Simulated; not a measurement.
# Bi4Lu2Au2, PBE: a self-consistent calculation at fixed positions

Program: an electronic-structure code (development build), plane waves with its own PAW datasets. The cell is a known structure type with other elements put in, at an estimated volume, with no exact symmetry. It was generated, and needn't be a real material.

## Input

Lengths are in Å, energies in eV and positions fractional. Keys for the starting density, mixing and convergence are left out.

```yaml
crystal:
  lattice:
    - [4.47025189, -0.00552463, 0.01284272]
    - [-0.00552463, 4.37385839, -0.01118052]
    - [0.02757607, -0.0240062, 9.59963527]
  atoms:
    - { symbol: Bi, position: [0.220011, 0.215029, 0.793472] }
    - { symbol: Bi, position: [0.789502, 0.752529, 0.160409] }
    - { symbol: Lu, position: [0.748634, 0.733117, 0.767735] }
    - { symbol: Lu, position: [0.21461, 0.283487, 0.236826] }
    - { symbol: Bi, position: [0.726288, 0.258073, 0.495276] }
    - { symbol: Bi, position: [0.223032, 0.690812, 0.510349] }
    - { symbol: Au, position: [0.733785, 0.193909, 0.028889] }
    - { symbol: Au, position: [0.184734, 0.709177, 0.984168] }
kpoints:
  mp_grid: { grid: [4, 4, 2], shift: [0.0, 0.0, 0.0] }
magnetization:
  spin_polarized: false
scf:
  occupations: { method: fermi_dirac }
  lower_state_search: "off"
hamiltonian:
  pseudopotentials: { kind: paw }
  xc: pbe
basis:
  ecutwfc: 420
```

## Result

- Free energy: -105349.1939 eV per cell, -13168.6492 eV per atom (its zero depends on the PAW datasets)
- Energy extrapolated to zero smearing: -105349.1490 eV per cell
- Valence electrons: 148
- k-points at the start of the run: 20
- Spin: not polarised

Electrons near each atom are the smooth valence density's integral over a sphere (radii in Å: Bi 1.40, Lu 1.40, Au 1.40). The spheres may overlap, only waves up to 11 Å⁻¹ are summed, and the values aren't ionic charges.

| Atom | Electrons |
|---|---|
| Bi 1 | 13.02 |
| Bi 2 | 13.41 |
| Lu 3 | 22.91 |
| Lu 4 | 22.91 |
| Bi 5 | 12.97 |
| Bi 6 | 12.98 |
| Au 7 | 18.20 |
| Au 8 | 18.14 |

Long-wave Fourier components of the smooth valence density, as its integral over the cell times exp(-iG·r), in electrons:

| h k l | d, Å | Re | Im |
|---|---|---|---|
| 0 0 1 | 9.599 | 23.7 | 0.60 |
| 0 0 2 | 4.800 | -3.50 | -6.39 |
| 1 0 0 | 4.470 | 13.8 | 1.59 |
| 0 1 0 | 4.374 | -7.00 | 0.31 |
| 1 0 1 | 4.061 | -9.66 | 0.24 |
| 1 0 -1 | 4.043 | 22.2 | 7.86 |
| 0 1 -1 | 3.988 | 30.7 | 1.97 |
| 0 1 1 | 3.973 | -19.6 | 7.16 |
| 1 0 2 | 3.281 | 8.01 | 3.28 |
| 1 0 -2 | 3.262 | -12.4 | 4.38 |
| 0 1 -2 | 3.241 | 1.20 | 4.33 |
| 0 1 2 | 3.225 | 1.47 | 2.85 |
| 0 0 3 | 3.200 | -19.1 | -8.27 |
| 1 -1 0 | 3.130 | 9.66 | 4.70 |

This state isn't known to be the ground state.
